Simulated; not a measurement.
# IrAl6Bi2, a composed functional: a self-consistent calculation at fixed positions

Program: an electronic-structure code (development build), plane waves with its own PAW datasets. The cell is a known structure type with other elements put in, at an estimated volume. It was generated, and needn't be a real material.

## Input

Lengths are in Å, energies in eV and positions fractional. Keys for the starting density, mixing and convergence are left out.

```yaml
crystal:
  lattice:
    - [7.38861005, 0.0, 0.0]
    - [-3.69430502, 6.3987274, 0.0]
    - [0.0, 0.0, 3.74243481]
  atoms:
    - { symbol: Ir, position: [0.0, 0.0, 0.5] }
    - { symbol: Al, position: [0.235, 0.0, 0.0] }
    - { symbol: Al, position: [0.765, 0.765, 0.0] }
    - { symbol: Al, position: [0.0, 0.235, 0.0] }
    - { symbol: Al, position: [0.601, 0.0, 0.5] }
    - { symbol: Al, position: [0.399, 0.399, 0.5] }
    - { symbol: Al, position: [0.0, 0.601, 0.5] }
    - { symbol: Bi, position: [0.3333, 0.6667, 0.0] }
    - { symbol: Bi, position: [0.6667, 0.3333, 0.0] }
kpoints:
  mp_grid: { grid: [3, 3, 5], shift: [0.0, 0.0, 0.5] }
magnetization:
  spin_polarized: false
scf:
  occupations: { method: fermi_dirac }
  lower_state_search: "off"
hamiltonian:
  pseudopotentials: { kind: paw }
  xc: { exchange: { b88: 0.36, slater: 0.64 }, correlation: pbe }
basis:
  ecutwfc: 420
```

## Result

- Free energy: -39105.8532 eV per cell, -4345.0948 eV per atom (its zero depends on the PAW datasets)
- Energy extrapolated to zero smearing: -39105.8116 eV per cell
- Valence electrons: 65
- k-points at the start of the run: 12
- Spin: not polarised

Electrons near each atom are the smooth valence density's integral over a sphere (radii in Å: Ir 1.40, Al 1.40, Bi 1.40). The spheres may overlap, only waves up to 11 Å⁻¹ are summed, and the values aren't ionic charges.

| Atom | Electrons |
|---|---|
| Ir 1 | 16.13 |
| Al 2 | 2.12 |
| Al 3 | 2.12 |
| Al 4 | 2.12 |
| Al 5 | 1.91 |
| Al 6 | 1.91 |
| Al 7 | 1.91 |
| Bi 8 | 13.06 |
| Bi 9 | 13.06 |

Long-wave Fourier components of the smooth valence density, as its integral over the cell times exp(-iG·r), in electrons:

| h k l | d, Å | Re | Im |
|---|---|---|---|
| 1 0 0 | 6.399 | 3.54 | 0.00 |
| 0 1 0 | 6.399 | 3.54 | 0.00 |
| 1 -1 0 | 6.399 | 3.52 | 0.00 |
| 0 0 1 | 3.742 | 7.29 | 0.00 |
| 1 1 0 | 3.694 | 29.1 | 0.26 |
| 2 -1 0 | 3.694 | 29.1 | -0.26 |
| 1 -2 0 | 3.694 | 29.1 | 0.26 |
| 0 1 1 | 3.231 | -18.0 | 0.00 |
| 0 1 -1 | 3.231 | -18.0 | 0.00 |
| 1 0 1 | 3.231 | -18.0 | 0.00 |
| 1 0 -1 | 3.231 | -18.0 | 0.00 |
| 1 -1 1 | 3.231 | -18.0 | 0.00 |
| 1 -1 -1 | 3.231 | -18.0 | 0.00 |
| 2 0 0 | 3.199 | 2.55 | 0.00 |

This state isn't known to be the ground state.
